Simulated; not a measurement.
# SrMnHf2F11, a composed functional: a self-consistent calculation at fixed positions

Program: an electronic-structure code (development build), plane waves with its own PAW datasets. The cell is a known structure type with other elements put in, at an estimated volume. It was generated, and needn't be a real material.

## Input

Lengths are in Å, energies in eV and positions fractional. Keys for the starting density, mixing and convergence are left out.

```yaml
crystal:
  lattice:
    - [4.63815055, 3.44140551, 0.0]
    - [4.63815055, -3.44140551, 0.0]
    - [3.48711133, 0.0, -7.08050778]
  atoms:
    - { symbol: Sr, position: [0.0, 0.0, 0.0] }
    - { symbol: Mn, position: [0.0, 0.0, 0.5] }
    - { symbol: Hf, position: [0.50168, 0.50168, 0.76714] }
    - { symbol: Hf, position: [0.49832, 0.49832, 0.23286] }
    - { symbol: F, position: [0.5, 0.5, 0.5] }
    - { symbol: F, position: [0.331, 0.669, 0.0] }
    - { symbol: F, position: [0.669, 0.331, 0.0] }
    - { symbol: F, position: [0.2537, 0.2537, 0.3511] }
    - { symbol: F, position: [0.7463, 0.7463, 0.6489] }
    - { symbol: F, position: [0.2652, 0.2652, 0.8918] }
    - { symbol: F, position: [0.7348, 0.7348, 0.1082] }
    - { symbol: F, position: [0.222, 0.8012, 0.6926] }
    - { symbol: F, position: [0.1988, 0.778, 0.3074] }
    - { symbol: F, position: [0.778, 0.1988, 0.3074] }
    - { symbol: F, position: [0.8012, 0.222, 0.6926] }
kpoints:
  mp_grid: { grid: [4, 4, 3], shift: [0.0, 0.0, 0.0] }
magnetization:
  spin_polarized: false
scf:
  occupations: { method: fermi_dirac, width: 0.0186 }
  lower_state_search: "off"
hamiltonian:
  pseudopotentials: { kind: paw }
  xc: { exchange: r2scan, correlation: pbesol }
basis:
  ecutwfc: 500
```

## Result

- Free energy: -47905.2112 eV per cell, -3193.6807 eV per atom (its zero depends on the PAW datasets)
- Energy extrapolated to zero smearing: -47905.2112 eV per cell
- Valence electrons: 154
- k-points at the start of the run: 17
- Spin: not polarised

Electrons near each atom are the smooth valence density's integral over a sphere (radii in Å: Sr 1.40, Mn 1.40, Hf 1.40, F 0.96). The spheres may overlap, only waves up to 11 Å⁻¹ are summed, and the values aren't ionic charges.

| Atom | Electrons |
|---|---|
| Sr 1 | 8.16 |
| Mn 2 | 14.31 |
| Hf 3 | 24.21 |
| Hf 4 | 24.21 |
| F 5 | 6.80 |
| F 6 | 6.84 |
| F 7 | 6.84 |
| F 8 | 6.77 |
| F 9 | 6.77 |
| F 10 | 6.84 |
| F 11 | 6.84 |
| F 12 | 6.78 |
| F 13 | 6.78 |
| F 14 | 6.78 |
| F 15 | 6.78 |

Long-wave Fourier components of the smooth valence density, as its integral over the cell times exp(-iG·r), in electrons:

| h k l | d, Å | Re | Im |
|---|---|---|---|
| 0 0 1 | 7.080 | -1.01 | 0.00 |
| 0 1 0 | 5.304 | -31.7 | 0.00 |
| 1 0 0 | 5.304 | -31.7 | 0.00 |
| 0 1 1 | 4.969 | -15.7 | 0.00 |
| 1 0 1 | 4.969 | -15.7 | 0.00 |
| 1 1 1 | 4.578 | -2.74 | 0.00 |
| 1 1 0 | 4.161 | 77.6 | 0.00 |
| 0 1 -1 | 3.766 | -10.5 | 0.00 |
| 1 0 -1 | 3.766 | -10.5 | 0.00 |
| 1 1 2 | 3.591 | -23.9 | 0.00 |
| 0 0 2 | 3.540 | -21.2 | 0.00 |
| 1 -1 0 | 3.441 | 56.4 | 0.00 |
| 0 1 2 | 3.423 | 59.2 | 0.00 |
| 1 0 2 | 3.423 | 59.2 | 0.00 |

This state isn't known to be the ground state.
